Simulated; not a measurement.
# Co4B9Ni4, PBE: a self-consistent calculation at fixed positions

Program: an electronic-structure code (development build), plane waves with its own PAW datasets. The system is an isolated atom, molecule or cluster in a periodic box.

## Input

Lengths are in Å, energies in eV and positions fractional. Keys for the starting density, mixing and convergence are left out.

```yaml
crystal:
  lattice:
    - [12.492932, 0.0, 0.0]
    - [0.0, 12.687324, 0.0]
    - [0.0, 0.0, 13.220455]
  atoms:
    - { symbol: Co, position: [0.496314483, 0.520760414, 0.719234941] }
    - { symbol: B, position: [0.597011658, 0.612486349, 0.686706198] }
    - { symbol: Co, position: [0.297115338, 0.376700335, 0.447696208] }
    - { symbol: B, position: [0.364772018, 0.292927251, 0.543475593] }
    - { symbol: Ni, position: [0.529643062, 0.477655211, 0.490107871] }
    - { symbol: Co, position: [0.467269827, 0.707436993, 0.418426409] }
    - { symbol: B, position: [0.534687416, 0.622561435, 0.507901756] }
    - { symbol: B, position: [0.477662858, 0.437457142, 0.607677911] }
    - { symbol: B, position: [0.398043072, 0.465618536, 0.415053426] }
    - { symbol: Ni, position: [0.506813689, 0.292563007, 0.590333196] }
    - { symbol: Co, position: [0.702884662, 0.384726779, 0.425086987] }
    - { symbol: B, position: [0.564583815, 0.335002427, 0.467810998] }
    - { symbol: Ni, position: [0.674053043, 0.617948332, 0.558929632] }
    - { symbol: B, position: [0.678320178, 0.476410073, 0.544485671] }
    - { symbol: B, position: [0.447863517, 0.629597484, 0.307895594] }
    - { symbol: Ni, position: [0.48067197, 0.483678633, 0.280765059] }
    - { symbol: B, position: [0.599024544, 0.491923912, 0.364278057] }
kpoints:
  mp_grid: { grid: [1, 1, 1], shift: [0.0, 0.0, 0.0] }
magnetization:
  spin_polarized: false
scf:
  occupations: { method: fermi_dirac, width: 0.0678 }
  lower_state_search: "off"
hamiltonian:
  pseudopotentials: { kind: paw }
  xc: pbe
basis:
  ecutwfc: 420
```

## Result

- Free energy: -45236.2126 eV per cell, -2660.9537 eV per atom (its zero depends on the PAW datasets)
- Energy extrapolated to zero smearing: -45236.1033 eV per cell
- Valence electrons: 167
- k-points at the start of the run: 1
- Spin: not polarised

Electrons near each atom are the smooth valence density's integral over a sphere (radii in Å: Co 1.39, B 1.15, Ni 1.38). The spheres may overlap, only waves up to 11 Å⁻¹ are summed, and the values aren't ionic charges.

| Atom | Electrons |
|---|---|
| Co 1 | 16.83 |
| B 2 | 2.77 |
| Co 3 | 16.83 |
| B 4 | 2.69 |
| Ni 5 | 19.25 |
| Co 6 | 16.84 |
| B 7 | 3.14 |
| B 8 | 3.24 |
| B 9 | 3.00 |
| Ni 10 | 18.01 |
| Co 11 | 16.75 |
| B 12 | 2.95 |
| Ni 13 | 18.03 |
| B 14 | 2.83 |
| B 15 | 2.76 |
| Ni 16 | 17.82 |
| B 17 | 2.83 |

Long-wave Fourier components of the smooth valence density, as its integral over the cell times exp(-iG·r), in electrons:

| h k l | d, Å | Re | Im |
|---|---|---|---|
| 0 0 1 | 13.220 | -121 | -7.96 |
| 0 1 0 | 12.687 | -118 | -15.3 |
| 1 0 0 | 12.493 | -124 | 16.2 |
| 0 1 1 | 9.154 | 80.2 | 23.0 |
| 0 1 -1 | 9.154 | 78.7 | 8.41 |
| 1 0 1 | 9.080 | 75.0 | -13.1 |
| 1 0 -1 | 9.080 | 92.4 | -17.9 |
| 1 1 0 | 8.902 | 78.3 | -10.2 |
| 1 -1 0 | 8.902 | 95.8 | -19.9 |
| 1 1 1 | 7.384 | -47.3 | -2.48 |
| 1 1 -1 | 7.384 | -41.8 | 19.6 |
| 1 -1 1 | 7.384 | -46.9 | 25.4 |
| 1 -1 -1 | 7.384 | -75.8 | 15.9 |
| 0 0 2 | 6.610 | 42.9 | 11.8 |

This state isn't known to be the ground state.
